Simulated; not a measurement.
# MnNbF6, PBE: a self-consistent calculation at fixed positions

Program: an electronic-structure code (development build), plane waves with its own PAW datasets. The cell is strained, with displaced atoms. It was generated, and needn't be a real material.

## Input

Lengths are in Å, energies in eV and positions fractional. Keys for the starting density, mixing and convergence are left out.

```yaml
crystal:
  lattice:
    - [5.447858, 0.011278, -0.094042]
    - [-2.714162, 4.831491, 0.046742]
    - [-0.090331, -3.225037, 4.830057]
  atoms:
    - { symbol: Mn, position: [0.492018, 0.025844, 0.533927] }
    - { symbol: Nb, position: [0.037005, 0.99107, 0.967141] }
    - { symbol: F, position: [0.313519, 0.415144, 0.271782] }
    - { symbol: F, position: [0.764337, 0.109622, 0.261955] }
    - { symbol: F, position: [0.208687, 0.992168, 0.303028] }
    - { symbol: F, position: [0.670898, 0.568815, 0.759687] }
    - { symbol: F, position: [0.235677, 0.89436, 0.766576] }
    - { symbol: F, position: [0.839137, 0.089125, 0.774911] }
kpoints:
  mp_grid: { grid: [4, 5, 4], shift: [0.0, 0.5, 0.5] }
magnetization:
  spin_polarized: false
scf:
  occupations: { method: fermi_dirac }
  lower_state_search: "off"
hamiltonian:
  pseudopotentials: { kind: paw }
  xc: pbe
basis:
  ecutwfc: 420
```

## Result

- Free energy: -13301.0170 eV per cell, -1662.6271 eV per atom (its zero depends on the PAW datasets)
- Energy extrapolated to zero smearing: -13300.8594 eV per cell
- Valence electrons: 70
- k-points at the start of the run: 40
- Spin: not polarised

Electrons near each atom are the smooth valence density's integral over a sphere (radii in Å: Mn 1.40, Nb 1.40, F 0.96). The spheres may overlap, only waves up to 11 Å⁻¹ are summed, and the values aren't ionic charges.

| Atom | Electrons |
|---|---|
| Mn 1 | 14.29 |
| Nb 2 | 12.62 |
| F 3 | 6.76 |
| F 4 | 6.65 |
| F 5 | 6.74 |
| F 6 | 6.75 |
| F 7 | 6.89 |
| F 8 | 6.73 |

Long-wave Fourier components of the smooth valence density, as the integral over the cell of the density times exp(-iG·r), in electrons:

| h k l | d, Å | Re | Im |
|---|---|---|---|
| 0 0 1 | 4.828 | -4.54 | 4.63 |
| 0 1 -1 | 4.588 | 6.12 | -0.20 |
| 1 -1 0 | 4.543 | 1.13 | -5.01 |
| 1 0 0 | 4.477 | -2.85 | -3.53 |
| 1 0 -1 | 4.030 | 28.8 | 1.12 |
| 0 1 0 | 4.022 | 30.2 | -5.19 |
| 1 -1 1 | 3.911 | 24.8 | -0.33 |
| 1 -1 -1 | 2.919 | 9.19 | 3.11 |
| 0 1 -2 | 2.899 | 7.33 | -0.94 |
| 1 0 1 | 2.839 | 7.98 | 1.60 |
| 1 1 -1 | 2.780 | 5.08 | -5.04 |
| 1 -2 1 | 2.770 | 7.71 | -0.33 |
| 2 -1 0 | 2.723 | -1.45 | -0.10 |
| 1 0 -2 | 2.507 | -6.61 | -8.79 |

This state isn't known to be the ground state. Spin polarisation was switched off, and a magnetic state may lie much lower.
